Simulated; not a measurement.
# Hf5As4, a composed functional: a self-consistent calculation at fixed positions

Program: an electronic-structure code (development build), plane waves with its own PAW datasets. The cell is a known structure type with other elements put in, then strained and with its atoms displaced. It was generated, and needn't be a real material.

## Input

Lengths are in Å, energies in eV and positions fractional. Keys for the starting density, mixing and convergence are left out.

```yaml
crystal:
  lattice:
    - [0.003702, 0.004839, 3.636841]
    - [5.182559, -5.174569, 1.816796]
    - [5.196688, 5.192399, -1.806221]
  atoms:
    - { symbol: Hf, position: [0.117202, 0.987991, 0.011188] }
    - { symbol: As, position: [0.200622, 0.766203, 0.319531] }
    - { symbol: As, position: [0.065036, 0.664989, 0.740346] }
    - { symbol: As, position: [0.761872, 0.220672, 0.637337] }
    - { symbol: As, position: [0.88707, 0.381353, 0.219592] }
    - { symbol: Hf, position: [0.377012, 0.895639, 0.675278] }
    - { symbol: Hf, position: [0.300935, 0.334022, 0.926312] }
    - { symbol: Hf, position: [0.726061, 0.056652, 0.326124] }
    - { symbol: Hf, position: [0.679324, 0.673178, 0.091141] }
kpoints:
  mp_grid: { grid: [3, 2, 2], shift: [0, 0, 0] }
magnetization:
  spin_polarized: false
scf:
  occupations: { method: gaussian, width: 0.0334 }
hamiltonian:
  pseudopotentials: { kind: paw }
  xc:
    exchange: pbe
    correlation: pbe
    exx: { coeff: 0.358, omega: 0.307 }
basis:
  ecutwfc: 420
```

## Result

The hybrid ran on the mesh above. Its free energy and density were then corrected to a 5×3×3 mesh, by adding the change that a PBE run showed between the two meshes.

- Free energy: -98043.3460 eV per cell, -10893.7051 eV per atom (its zero depends on the PAW datasets)
- Valence electrons: 190
- k-points at the start of the run: 8
- Spin: not polarised

Electrons near each atom are the smooth valence density's integral over a sphere (radii in Å: Hf 1.40, As 1.40). The spheres may overlap, only waves up to 11 Å⁻¹ are summed, and the values aren't ionic charges.

| Atom | Electrons |
|---|---|
| Hf 1 | 24.10 |
| As 2 | 14.52 |
| As 3 | 14.32 |
| As 4 | 14.12 |
| As 5 | 14.30 |
| Hf 6 | 24.05 |
| Hf 7 | 23.80 |
| Hf 8 | 24.05 |
| Hf 9 | 24.30 |

Long-wave Fourier components of the smooth valence density, as its integral over the cell times exp(-iG·r), in electrons:

| h k l | d, Å | Re | Im |
|---|---|---|---|
| 0 0 1 | 7.349 | 30.6 | -5.72 |
| 0 1 0 | 7.324 | 28.9 | 11.4 |
| 0 1 1 | 5.190 | -15.4 | -1.33 |
| 0 1 -1 | 5.186 | -19.5 | -0.62 |
| 0 0 2 | 3.675 | -14.5 | -13.0 |
| 0 2 0 | 3.662 | -7.74 | 9.49 |
| 1 0 0 | 3.435 | 6.10 | -4.77 |
| 1 1 0 | 3.434 | 11.3 | -9.33 |
| 1 0 -1 | 3.430 | -30.1 | -8.66 |
| 1 1 -1 | 3.429 | -15.7 | -8.30 |
| 0 1 2 | 3.285 | 24.0 | -9.44 |
| 0 1 -2 | 3.283 | -19.5 | -14.8 |
| 0 2 1 | 3.279 | -12.6 | -5.88 |
| 0 2 -1 | 3.277 | 20.9 | 17.9 |

This state isn't known to be the ground state.
